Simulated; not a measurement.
# F6Be2, a composed functional: a self-consistent calculation at fixed positions

Program: an electronic-structure code (development build), plane waves with its own PAW datasets. The cell is a known structure type with other elements put in, at an estimated volume. It was generated, and needn't be a real material.

## Input

Lengths are in Å, energies in eV and positions fractional. Keys for the starting density, mixing and convergence are left out.

```yaml
crystal:
  lattice:
    - [2.249844, 3.092212, 0.0]
    - [2.249844, -3.092212, 0.0]
    - [0.0, 0.0, -5.607889]
  atoms:
    - { symbol: F, position: [0.1177, 0.8823, 0.032] }
    - { symbol: F, position: [0.8823, 0.1177, 0.532] }
    - { symbol: F, position: [0.5642, 0.4358, 0.7832] }
    - { symbol: F, position: [0.4358, 0.5642, 0.2832] }
    - { symbol: F, position: [0.2412, 0.7588, 0.6948] }
    - { symbol: F, position: [0.7588, 0.2412, 0.1948] }
    - { symbol: Be, position: [0.3415, 0.6585, 0.928] }
    - { symbol: Be, position: [0.6585, 0.3415, 0.428] }
kpoints:
  mp_grid: { grid: [5, 5, 3], shift: [0.0, 0.0, 0.5] }
magnetization:
  spin_polarized: false
scf:
  occupations: { method: fermi_dirac }
  lower_state_search: "off"
hamiltonian:
  pseudopotentials: { kind: paw }
  xc: { exchange: { rpbe: 0.59, slater: 0.41 }, correlation: pbesol }
basis:
  ecutwfc: 420
```

## Result

- Free energy: -4985.9188 eV per cell, -623.2398 eV per atom (its zero depends on the PAW datasets)
- Energy extrapolated to zero smearing: -4985.7888 eV per cell
- Valence electrons: 46
- k-points at the start of the run: 18
- Spin: not polarised

Electrons near each atom are the smooth valence density's integral over a sphere (radii in Å: F 0.96, Be 1.31). The spheres may overlap, only waves up to 11 Å⁻¹ are summed, and the values aren't ionic charges.

| Atom | Electrons |
|---|---|
| F 1 | 6.65 |
| F 2 | 6.65 |
| F 3 | 6.66 |
| F 4 | 6.66 |
| F 5 | 6.64 |
| F 6 | 6.64 |
| Be 7 | 5.21 |
| Be 8 | 5.21 |

Long-wave Fourier components of the smooth valence density, as its integral over the cell times exp(-iG·r), in electrons:

| h k l | d, Å | Re | Im |
|---|---|---|---|
| 0 1 0 | 3.639 | -2.18 | 0.00 |
| 1 0 0 | 3.639 | -2.18 | 0.00 |
| 1 -1 0 | 3.092 | -2.72 | 0.00 |
| 0 1 1 | 3.052 | -4.94 | 3.36 |
| 0 1 -1 | 3.052 | 4.94 | 3.36 |
| 1 0 1 | 3.052 | 4.94 | -3.36 |
| 1 0 -1 | 3.052 | -4.94 | -3.36 |
| 0 0 2 | 2.804 | -7.68 | -5.90 |
| 1 -1 1 | 2.708 | 5.99 | -10.8 |
| 1 -1 -1 | 2.708 | -5.99 | -10.8 |
| 1 1 0 | 2.250 | 27.0 | 0.00 |
| 0 1 2 | 2.221 | 13.0 | -6.30 |
| 0 1 -2 | 2.221 | 13.0 | 6.30 |
| 1 0 2 | 2.221 | 13.0 | -6.30 |

This state isn't known to be the ground state.
